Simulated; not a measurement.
# Li3N, r2SCAN: a self-consistent calculation at fixed positions

Program: an electronic-structure code (development build), plane waves with its own PAW datasets. The cell matches entry 4311893 of the Crystallography Open Database, at 1.049 times its volume per atom.

## Input

Lengths are in Å, energies in eV and positions fractional. Keys for the starting density, mixing and convergence are left out.

```yaml
crystal:
  lattice:
    - [1.867831, 3.235183, 0.0]
    - [-1.867841, 3.235183, 0.0]
    - [0.0, 0.0, 3.942613]
  atoms:
    - { symbol: Li, position: [0.0, 0.0, 0.5] }
    - { symbol: Li, position: [0.3333, 0.3334, 0.0] }
    - { symbol: Li, position: [0.6666, 0.6667, 0.0] }
    - { symbol: "N", position: [0.0, 0.0, 0.0] }
kpoints:
  mp_grid: { grid: [6, 6, 5], shift: [0.0, 0.0, 0.0] }
magnetization:
  spin_polarized: false
scf:
  occupations: { method: fermi_dirac, width: 0.0292 }
  lower_state_search: "off"
hamiltonian:
  pseudopotentials: { kind: paw }
  xc: r2scan
basis:
  ecutwfc: 500
```

## Result

- Free energy: -1001.9359 eV per cell, -250.4840 eV per atom (its zero depends on the PAW datasets)
- Energy extrapolated to zero smearing: -1001.9359 eV per cell
- Valence electrons: 14
- k-points at the start of the run: 39
- Spin: not polarised

Electrons near each atom are the smooth valence density's integral over a sphere (radii in Å: Li 1.40, N 1.02). The spheres may overlap, only waves up to 11 Å⁻¹ are summed, and the values aren't ionic charges.

| Atom | Electrons |
|---|---|
| Li 1 | 3.22 |
| Li 2 | 3.15 |
| Li 3 | 3.15 |
| N 4 | 4.74 |

Long-wave Fourier components of the smooth valence density, as its integral over the cell times exp(-iG·r), in electrons:

| h k l | d, Å | Re | Im |
|---|---|---|---|
| 0 0 1 | 3.943 | 6.59 | 0.00 |
| 0 1 0 | 3.235 | 3.87 | 0.00 |
| 1 0 0 | 3.235 | 3.87 | 0.00 |
| 1 1 0 | 3.235 | 3.87 | 0.00 |
| 0 1 1 | 2.501 | -0.53 | 0.00 |
| 0 1 -1 | 2.501 | -0.53 | 0.00 |
| 1 0 1 | 2.501 | -0.53 | 0.00 |
| 1 0 -1 | 2.501 | -0.53 | 0.00 |
| 1 1 1 | 2.501 | -0.53 | 0.00 |
| 1 1 -1 | 2.501 | -0.53 | 0.00 |
| 0 0 2 | 1.971 | 6.34 | 0.00 |
| 1 -1 0 | 1.868 | 5.96 | 0.00 |
| 1 2 0 | 1.868 | 5.96 | 0.00 |
| 2 1 0 | 1.868 | 5.96 | 0.00 |

This state isn't known to be the ground state.
